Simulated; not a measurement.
# YbP2Ni2, a composed functional: a self-consistent calculation at fixed positions

Program: an electronic-structure code (development build), plane waves with its own PAW datasets. The cell is strained, with displaced atoms. It was generated, and needn't be a real material.

## Input

Lengths are in Å, energies in eV and positions fractional. Keys for the starting density, mixing and convergence are left out.

```yaml
crystal:
  lattice:
    - [0.001472, 3.840544, 0.009789]
    - [3.841897, 0.001472, 0.00237]
    - [1.918802, 1.909101, -4.676835]
  atoms:
    - { symbol: Yb, position: [0.058635, 0.04249, 0.963106] }
    - { symbol: P, position: [0.379584, 0.366926, 0.234582] }
    - { symbol: P, position: [0.652176, 0.637555, 0.753219] }
    - { symbol: Ni, position: [0.730316, 0.354531, 0.52432] }
    - { symbol: Ni, position: [0.278989, 0.731614, 0.507851] }
kpoints:
  mp_grid: { grid: [5, 5, 4], shift: [0.0, 0.0, 0.0] }
magnetization:
  spin_polarized: false
scf:
  occupations: { method: cold, width: 0.033 }
  lower_state_search: "off"
hamiltonian:
  pseudopotentials: { kind: paw }
  xc:
    exchange: { pbe: { weight: 1.0, kappa: 1.103, mu: 0.1119 } }
    correlation: pbe
basis:
  ecutwfc: 420
```

## Result

- Free energy: -26714.9295 eV per cell, -5342.9859 eV per atom (its zero depends on the PAW datasets)
- Energy extrapolated to zero smearing: -26714.9296 eV per cell
- Valence electrons: 70
- k-points at the start of the run: 51
- Spin: not polarised

Electrons near each atom are the smooth valence density's integral over a sphere (radii in Å: Yb 1.40, P 1.39, Ni 1.38). The spheres may overlap, only waves up to 11 Å⁻¹ are summed, and the values aren't ionic charges.

| Atom | Electrons |
|---|---|
| Yb 1 | 22.23 |
| P 2 | 4.88 |
| P 3 | 5.74 |
| Ni 4 | 18.51 |
| Ni 5 | 18.32 |

Long-wave Fourier components of the smooth valence density, as its integral over the cell times exp(-iG·r), in electrons:

| h k l | d, Å | Re | Im |
|---|---|---|---|
| 0 0 1 | 4.683 | -11.7 | 7.88 |
| 1 0 0 | 3.560 | 9.20 | -6.07 |
| 0 1 0 | 3.556 | 3.54 | -1.76 |
| 0 1 1 | 3.553 | 25.9 | -5.29 |
| 1 0 1 | 3.547 | 17.0 | -2.63 |
| 1 1 1 | 2.717 | -6.04 | 3.51 |
| 1 -1 0 | 2.715 | -3.50 | -7.16 |
| 1 0 -1 | 2.429 | 18.0 | -7.84 |
| 0 1 -1 | 2.424 | 21.6 | -8.15 |
| 0 1 2 | 2.421 | 4.77 | 8.10 |
| 1 0 2 | 2.417 | 14.0 | 1.60 |
| 1 1 0 | 2.355 | 32.9 | -15.0 |
| 1 -1 -1 | 2.352 | 31.5 | 2.12 |
| 1 -1 1 | 2.346 | 34.4 | 4.73 |

This state isn't known to be the ground state.
